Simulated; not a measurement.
# O7TeNi4Mn2, PBE: a self-consistent calculation at fixed positions

Program: an electronic-structure code (development build), plane waves with its own PAW datasets. The cell is a crystal's, with a point defect. It was generated, and needn't be a real material.

## Input

Lengths are in Å, energies in eV and positions fractional. Keys for the starting density, mixing and convergence are left out.

```yaml
crystal:
  lattice:
    - [0.001244, 4.474437, 4.472494]
    - [4.472033, 0.000512, 4.473226]
    - [4.472033, 4.475169, 0.000511]
  atoms:
    - { symbol: O, position: [0.258162, 0.266505, 0.258829] }
    - { symbol: O, position: [0.293089, 0.72943, 0.733954] }
    - { symbol: O, position: [0.26448, 0.271058, 0.705881] }
    - { symbol: O, position: [0.741081, 0.291484, 0.728055] }
    - { symbol: O, position: [0.709067, 0.263273, 0.268313] }
    - { symbol: O, position: [0.74158, 0.737909, 0.730668] }
    - { symbol: O, position: [0.253337, 0.712199, 0.273347] }
    - { symbol: Te, position: [0.73096, 0.741026, 0.291309] }
    - { symbol: Ni, position: [0.495595, 0.499033, 0.504916] }
    - { symbol: Ni, position: [0.001899, 0.505431, 0.49508] }
    - { symbol: Ni, position: [0.494106, 0.500455, 0.005012] }
    - { symbol: Ni, position: [0.502525, 0.003663, 0.50282] }
    - { symbol: Mn, position: [0.129576, 0.126519, 0.127212] }
    - { symbol: Mn, position: [0.874149, 0.874436, 0.87322] }
kpoints:
  mp_grid: { grid: [4, 4, 4], shift: [0.0, 0.0, 0.0] }
magnetization:
  spin_polarized: false
scf:
  occupations: { method: fermi_dirac, width: 0.0375 }
  lower_state_search: "off"
hamiltonian:
  pseudopotentials: { kind: paw }
  xc: pbe
basis:
  ecutwfc: 420
```

## Result

- Free energy: -42093.5266 eV per cell, -3006.6805 eV per atom (its zero depends on the PAW datasets)
- Energy extrapolated to zero smearing: -42093.4878 eV per cell
- Valence electrons: 160
- k-points at the start of the run: 36
- Spin: not polarised

Electrons near each atom are the smooth valence density's integral over a sphere (radii in Å: O 0.95, Te 1.40, Ni 1.38, Mn 1.40). The spheres may overlap, only waves up to 11 Å⁻¹ are summed, and the values aren't ionic charges.

| Atom | Electrons |
|---|---|
| O 1 | 5.50 |
| O 2 | 5.50 |
| O 3 | 5.54 |
| O 4 | 5.49 |
| O 5 | 5.49 |
| O 6 | 5.50 |
| O 7 | 5.50 |
| Te 8 | 15.11 |
| Ni 9 | 18.07 |
| Ni 10 | 18.03 |
| Ni 11 | 17.39 |
| Ni 12 | 17.97 |
| Mn 13 | 14.02 |
| Mn 14 | 14.54 |

Long-wave Fourier components of the smooth valence density, as its integral over the cell times exp(-iG·r), in electrons:

| h k l | d, Å | Re | Im |
|---|---|---|---|
| 1 1 1 | 5.166 | 18.4 | 6.78 |
| 0 1 0 | 5.165 | -20.3 | 7.73 |
| 0 0 1 | 5.165 | -22.6 | -7.54 |
| 1 0 0 | 5.164 | -20.1 | 6.38 |
| 1 0 1 | 4.474 | 6.27 | -2.26 |
| 1 1 0 | 4.473 | -7.59 | 1.82 |
| 0 1 1 | 4.471 | 6.64 | -1.46 |
| 0 1 -1 | 3.163 | 17.4 | -2.06 |
| 1 1 2 | 3.163 | -17.1 | -0.95 |
| 2 1 1 | 3.163 | -27.2 | 0.94 |
| 1 2 1 | 3.163 | -27.4 | 0.42 |
| 1 -1 0 | 3.162 | 27.4 | 1.21 |
| 1 0 -1 | 3.162 | 17.5 | -1.82 |
| 2 1 2 | 2.698 | -36.0 | 3.22 |

This state isn't known to be the ground state.
